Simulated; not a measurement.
# Au, LDA: a self-consistent calculation at fixed positions

Program: an electronic-structure code (development build), plane waves with its own PAW datasets. The system is an isolated atom, molecule or cluster in a periodic box.

## Input

Lengths are in Å, energies in eV and positions fractional. Keys for the starting density, mixing and convergence are left out.

```yaml
crystal:
  lattice:
    - [9.423074, 0.0, 0.0]
    - [0.0, 9.017713, 0.0]
    - [0.0, 0.0, 9.479689]
  atoms:
    - { symbol: Au, position: [0.5, 0.5, 0.5], spin: 1.0 }
kpoints:
  mp_grid: { grid: [1, 1, 1], shift: [0.0, 0.0, 0.0] }
magnetization:
  spin_polarized: true
scf:
  occupations: { method: gaussian, width: 0.0103 }
hamiltonian:
  pseudopotentials: { kind: paw }
  xc: lda
basis:
  ecutwfc: 420
```

## Result

- Free energy: -12860.6261 eV per cell, -12860.6261 eV per atom (its zero depends on the PAW datasets)
- Energy extrapolated to zero smearing: -12860.6261 eV per cell
- Valence electrons: 19
- k-points at the start of the run: 1
- Spin: collinear
- Total spin moment of the cell: about 1.0 μB

Electrons near each atom are the smooth valence density's integral over a sphere (radii in Å: Au 1.40). The spheres may overlap, only waves up to 11 Å⁻¹ are summed, and the values aren't ionic charges. The spin moments are the program's own, from other spheres that don't overlap.

| Atom | Electrons | Spin moment, μB |
|---|---|---|
| Au 1 | 17.55 | 1.00 |

Long-wave Fourier components of the smooth valence density, as its integral over the cell times exp(-iG·r), in electrons:

| h k l | d, Å | Re | Im |
|---|---|---|---|
| 0 0 1 | 9.480 | -18.0 | 0.00 |
| 1 0 0 | 9.423 | -18.0 | 0.00 |
| 0 1 0 | 9.018 | -17.9 | 0.00 |
| 1 0 1 | 6.683 | 17.1 | 0.00 |
| 1 0 -1 | 6.683 | 17.1 | 0.00 |
| 0 1 1 | 6.534 | 17.0 | 0.00 |
| 0 1 -1 | 6.534 | 17.0 | 0.00 |
| 1 1 0 | 6.515 | 17.0 | 0.00 |
| 1 -1 0 | 6.515 | 17.0 | 0.00 |
| 1 1 1 | 5.369 | -16.2 | 0.00 |
| 1 1 -1 | 5.369 | -16.2 | 0.00 |
| 1 -1 1 | 5.369 | -16.2 | 0.00 |
| 1 -1 -1 | 5.369 | -16.2 | 0.00 |
| 0 0 2 | 4.740 | 15.5 | 0.00 |

This state isn't known to be the ground state.
